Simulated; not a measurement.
# Rb3O6Lu2, r2SCAN: a self-consistent calculation at fixed positions

Program: an electronic-structure code (development build), plane waves with its own PAW datasets. The cell is a crystal's, with a point defect. It was generated, and needn't be a real material.

## Input

Lengths are in Å, energies in eV and positions fractional. Keys for the starting density, mixing and convergence are left out.

```yaml
crystal:
  lattice:
    - [5.275083, 3.618767, -0.04679]
    - [5.300675, -3.656549, -0.038225]
    - [0.047526, 0.007069, -5.920496]
  atoms:
    - { symbol: Rb, position: [0.477666, 0.185582, 0.755383] }
    - { symbol: Rb, position: [0.805142, 0.519293, 0.751354] }
    - { symbol: Rb, position: [0.18882, 0.484266, 0.242977] }
    - { symbol: O, position: [0.360645, 0.646522, 0.85183] }
    - { symbol: O, position: [0.628151, 0.370189, 0.367414] }
    - { symbol: O, position: [0.145116, 0.128701, 0.006887] }
    - { symbol: O, position: [0.863237, 0.875975, 0.503855] }
    - { symbol: O, position: [0.882073, 0.858345, 0.001606] }
    - { symbol: O, position: [0.139074, 0.137963, 0.479975] }
    - { symbol: Lu, position: [0.088179, 0.891, 0.760694] }
    - { symbol: Lu, position: [0.905588, 0.090318, 0.242232] }
kpoints:
  mp_grid: { grid: [3, 3, 3], shift: [0.5, 0.0, 0.0] }
magnetization:
  spin_polarized: false
scf:
  occupations: { method: fermi_dirac }
  lower_state_search: "off"
hamiltonian:
  pseudopotentials: { kind: paw }
  xc: r2scan
basis:
  ecutwfc: 500
```

## Result

- Free energy: -42737.7418 eV per cell, -3885.2493 eV per atom (its zero depends on the PAW datasets)
- Energy extrapolated to zero smearing: -42737.4712 eV per cell
- Valence electrons: 113
- k-points at the start of the run: 14
- Spin: not polarised

Electrons near each atom are the smooth valence density's integral over a sphere (radii in Å: Rb 1.40, O 0.95, Lu 1.40). The spheres may overlap, only waves up to 11 Å⁻¹ are summed, and the values aren't ionic charges.

| Atom | Electrons |
|---|---|
| Rb 1 | 7.50 |
| Rb 2 | 7.50 |
| Rb 3 | 7.51 |
| O 4 | 5.59 |
| O 5 | 5.48 |
| O 6 | 5.60 |
| O 7 | 5.62 |
| O 8 | 5.71 |
| O 9 | 5.54 |
| Lu 10 | 23.52 |
| Lu 11 | 23.29 |

Long-wave Fourier components of the smooth valence density, as its integral over the cell times exp(-iG·r), in electrons:

| h k l | d, Å | Re | Im |
|---|---|---|---|
| 0 1 0 | 6.014 | 32.5 | -3.81 |
| 1 0 0 | 5.974 | 42.6 | -1.16 |
| 0 0 1 | 5.920 | 2.79 | 6.47 |
| 1 1 0 | 5.287 | 41.9 | 8.93 |
| 0 1 1 | 4.234 | -24.4 | 6.51 |
| 1 0 1 | 4.229 | 19.7 | -12.2 |
| 0 1 -1 | 4.204 | 28.3 | 5.46 |
| 1 0 -1 | 4.182 | -14.4 | -0.07 |
| 1 1 1 | 3.975 | 4.11 | -2.14 |
| 1 1 -1 | 3.912 | -0.55 | 2.73 |
| 1 -1 0 | 3.638 | 28.8 | -6.54 |
| 1 2 0 | 3.181 | 13.8 | 8.66 |
| 2 1 0 | 3.163 | 17.6 | 1.04 |
| 1 -1 1 | 3.103 | 38.4 | 0.48 |

This state isn't known to be the ground state.
